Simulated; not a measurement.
# Mn4Si8Tb4, PBE: a self-consistent calculation at fixed positions

Program: an electronic-structure code (development build), plane waves with its own PAW datasets. The cell is a known structure type with other elements put in, then strained and with its atoms displaced. It was generated, and needn't be a real material.

## Input

Lengths are in Å, energies in eV and positions fractional. Keys for the starting density, mixing and convergence are left out.

```yaml
crystal:
  lattice:
    - [0.299104, 0.098389, 8.484524]
    - [4.087274, -0.019781, 0.144567]
    - [1.857062, 7.891008, -4.080973]
  atoms:
    - { symbol: Mn, position: [0.395592, 0.370608, 0.289494] }
    - { symbol: Mn, position: [0.119615, 0.614531, 0.722401] }
    - { symbol: Mn, position: [0.600195, 0.660407, 0.700534] }
    - { symbol: Mn, position: [0.894645, 0.285993, 0.292107] }
    - { symbol: Si, position: [0.643315, 0.207595, 0.600693] }
    - { symbol: Si, position: [0.061144, 0.778582, 0.40571] }
    - { symbol: Si, position: [0.356464, 0.797572, 0.419092] }
    - { symbol: Si, position: [0.944835, 0.215605, 0.582685] }
    - { symbol: Si, position: [0.572992, 0.436356, 0.140758] }
    - { symbol: Si, position: [0.410541, 0.583952, 0.859013] }
    - { symbol: Tb, position: [0.255183, 0.993031, 0.991288] }
    - { symbol: Tb, position: [0.727529, 0.983989, 0.998109] }
    - { symbol: Si, position: [0.086896, 0.442265, 0.153572] }
    - { symbol: Si, position: [0.932466, 0.561448, 0.848118] }
    - { symbol: Tb, position: [0.720687, 0.79016, 0.414257] }
    - { symbol: Tb, position: [0.299574, 0.176604, 0.572879] }
kpoints:
  mp_grid: { grid: [3, 5, 3], shift: [0.0, 0.0, 0.5] }
magnetization:
  spin_polarized: false
scf:
  occupations: { method: fermi_dirac }
  lower_state_search: "off"
hamiltonian:
  pseudopotentials: { kind: paw }
  xc: pbe
basis:
  ecutwfc: 420
```

## Result

- Free energy: -60440.9215 eV per cell, -3777.5576 eV per atom (its zero depends on the PAW datasets)
- Energy extrapolated to zero smearing: -60439.3488 eV per cell
- Valence electrons: 168
- k-points at the start of the run: 23
- Spin: not polarised

Electrons near each atom are the smooth valence density's integral over a sphere (radii in Å: Mn 1.40, Si 1.40, Tb 1.40). The spheres may overlap, only waves up to 11 Å⁻¹ are summed, and the values aren't ionic charges.

| Atom | Electrons |
|---|---|
| Mn 1 | 14.81 |
| Mn 2 | 14.91 |
| Mn 3 | 14.89 |
| Mn 4 | 14.88 |
| Si 5 | 3.59 |
| Si 6 | 3.62 |
| Si 7 | 3.75 |
| Si 8 | 3.52 |
| Si 9 | 3.64 |
| Si 10 | 3.73 |
| Tb 11 | 16.91 |
| Tb 12 | 16.85 |
| Si 13 | 3.35 |
| Si 14 | 3.34 |
| Tb 15 | 17.09 |
| Tb 16 | 17.23 |

Long-wave Fourier components of the smooth valence density, as its integral over the cell times exp(-iG·r), in electrons:

| h k l | d, Å | Re | Im |
|---|---|---|---|
| 0 0 1 | 7.948 | -13.0 | 0.09 |
| 1 0 0 | 7.546 | -10.5 | -1.69 |
| 1 0 -1 | 7.402 | -10.4 | 0.35 |
| 1 0 1 | 4.540 | 16.8 | -2.33 |
| 1 0 -2 | 4.445 | 9.98 | -4.56 |
| 2 0 -1 | 4.234 | -43.2 | -5.87 |
| 0 0 2 | 3.974 | 2.02 | 3.74 |
| 0 1 0 | 3.962 | 5.65 | 0.94 |
| 0 1 1 | 3.941 | -4.01 | 0.09 |
| 1 1 0 | 3.781 | -21.7 | -0.36 |
| 2 0 0 | 3.773 | -34.3 | -0.12 |
| 2 0 -2 | 3.701 | -30.0 | 4.15 |
| 1 -1 -1 | 3.578 | -26.3 | 6.87 |
| 1 1 1 | 3.415 | 18.4 | -4.25 |

This state isn't known to be the ground state.
